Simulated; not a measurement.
# MgZnAg2, r2SCAN: a self-consistent calculation at fixed positions

Program: an electronic-structure code (development build), plane waves with its own PAW datasets. The cell is a known structure type with other elements put in, at an estimated volume, with no exact symmetry. It was generated, and needn't be a real material.

## Input

Lengths are in Å, energies in eV and positions fractional. Keys for the starting density, mixing and convergence are left out.

```yaml
crystal:
  lattice:
    - [-0.01069153, 3.27682719, 3.24545686]
    - [3.3271469, -0.04432653, 3.27909186]
    - [3.28496732, 3.26828262, -0.00214696]
  atoms:
    - { symbol: Mg, position: [0.035398, 0.953389, 0.945563] }
    - { symbol: Zn, position: [0.593362, 0.475989, 0.449655] }
    - { symbol: Ag, position: [0.223488, 0.22796, 0.267947] }
    - { symbol: Ag, position: [0.752798, 0.825256, 0.706351] }
kpoints:
  mp_grid: { grid: [5, 5, 5], shift: [0.0, 0.5, 0.5] }
magnetization:
  spin_polarized: false
scf:
  occupations: { method: fermi_dirac, width: 0.0587 }
  lower_state_search: "off"
hamiltonian:
  pseudopotentials: { kind: paw }
  xc: r2scan
basis:
  ecutwfc: 500
```

## Result

- Free energy: -20459.7079 eV per cell, -5114.9270 eV per atom (its zero depends on the PAW datasets)
- Energy extrapolated to zero smearing: -20459.7025 eV per cell
- Valence electrons: 60
- k-points at the start of the run: 63
- Spin: not polarised

Electrons near each atom are the smooth valence density's integral over a sphere (radii in Å: Mg 1.40, Zn 1.40, Ag 1.40). The spheres may overlap, only waves up to 11 Å⁻¹ are summed, and the values aren't ionic charges.

| Atom | Electrons |
|---|---|
| Mg 1 | 9.06 |
| Zn 2 | 11.27 |
| Ag 3 | 18.17 |
| Ag 4 | 18.17 |

Long-wave Fourier components of the smooth valence density, as its integral over the cell times exp(-iG·r), in electrons:

| h k l | d, Å | Re | Im |
|---|---|---|---|
| 0 1 0 | 3.845 | 6.82 | -0.63 |
| 1 0 0 | 3.792 | 2.42 | 3.72 |
| 0 0 1 | 3.780 | -7.23 | -0.76 |
| 1 1 1 | 3.776 | -8.17 | 4.34 |
| 0 1 1 | 3.311 | -12.9 | 10.8 |
| 1 0 1 | 3.294 | -10.6 | -5.65 |
| 1 1 0 | 3.263 | -9.25 | -0.94 |
| 1 -1 0 | 2.354 | 30.0 | -3.19 |
| 1 2 1 | 2.335 | 29.2 | 1.15 |
| 0 1 -1 | 2.331 | 30.4 | -5.81 |
| 1 1 2 | 2.317 | 31.4 | 7.01 |
| 1 0 -1 | 2.313 | 28.7 | -9.03 |
| 2 1 1 | 2.306 | 30.4 | -2.25 |
| 0 2 1 | 2.009 | -8.34 | 2.65 |

This state isn't known to be the ground state.
